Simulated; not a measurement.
# F5CaPb, a composed functional: a self-consistent calculation at fixed positions

Program: an electronic-structure code (development build), plane waves with its own PAW datasets. The cell is a crystal's, with a point defect. It was generated, and needn't be a real material.

## Input

Lengths are in Å, energies in eV and positions fractional. Keys for the starting density, mixing and convergence are left out.

```yaml
crystal:
  lattice:
    - [0.013287, 4.311792, 4.386512]
    - [4.305213, 0.058601, 4.341197]
    - [4.411687, 4.372951, -0.047873]
  atoms:
    - { symbol: F, position: [0.254183, 0.72705, 0.224463] }
    - { symbol: F, position: [0.279962, 0.756584, 0.725324] }
    - { symbol: F, position: [0.762885, 0.266394, 0.769512] }
    - { symbol: F, position: [0.187798, 0.275594, 0.790421] }
    - { symbol: F, position: [0.753426, 0.749781, 0.267146] }
    - { symbol: Ca, position: [0.48635, 0.490914, 0.493669] }
    - { symbol: Pb, position: [0.939001, 0.024209, 0.036593] }
kpoints:
  mp_grid: { grid: [2, 2, 2], shift: [0, 0, 0] }
magnetization:
  spin_polarized: false
scf:
  occupations: { method: fermi_dirac }
hamiltonian:
  pseudopotentials: { kind: paw }
  xc:
    exchange: pbe
    correlation: pbe
    exx: [{ coeff: 0.29, omega: 1.118 }, { coeff: 0.099 }]
total_charge: -1
basis:
  ecutwfc: 420
```

## Result

The hybrid ran on the mesh above. Its free energy and density were then corrected to a 4×4×4 mesh, by adding the change that a PBE run showed between the two meshes.

- Free energy: -17768.2794 eV per cell, -2538.3256 eV per atom (its zero depends on the PAW datasets)
- Valence electrons: 60
- k-points at the start of the run: 8
- Spin: not polarised

Electrons near each atom are the smooth valence density's integral over a sphere (radii in Å: F 0.96, Ca 1.40, Pb 1.40). The spheres may overlap, only waves up to 11 Å⁻¹ are summed, and the values aren't ionic charges.

| Atom | Electrons |
|---|---|
| F 1 | 6.77 |
| F 2 | 6.72 |
| F 3 | 6.83 |
| F 4 | 6.76 |
| F 5 | 6.80 |
| Ca 6 | 8.54 |
| Pb 7 | 12.31 |

Long-wave Fourier components of the smooth valence density, as its integral over the cell times exp(-iG·r), in electrons:

| h k l | d, Å | Re | Im |
|---|---|---|---|
| 0 0 1 | 5.106 | 4.60 | 3.62 |
| 1 1 1 | 5.033 | 8.23 | 5.03 |
| 1 0 0 | 5.011 | 4.09 | -2.80 |
| 0 1 0 | 4.942 | 0.46 | 4.64 |
| 1 1 0 | 4.387 | 23.0 | 0.03 |
| 0 1 1 | 4.350 | 34.4 | -6.76 |
| 1 0 1 | 4.312 | 23.2 | 2.61 |
| 1 0 -1 | 3.122 | 7.68 | 2.09 |
| 1 1 2 | 3.106 | 8.05 | -4.08 |
| 0 1 -1 | 3.075 | -3.61 | -1.53 |
| 2 1 1 | 3.075 | -3.46 | 2.47 |
| 1 2 1 | 3.057 | 6.63 | 2.53 |
| 1 -1 0 | 3.021 | 5.81 | 8.62 |
| 1 1 -1 | 2.662 | -3.17 | -2.80 |

This state isn't known to be the ground state.
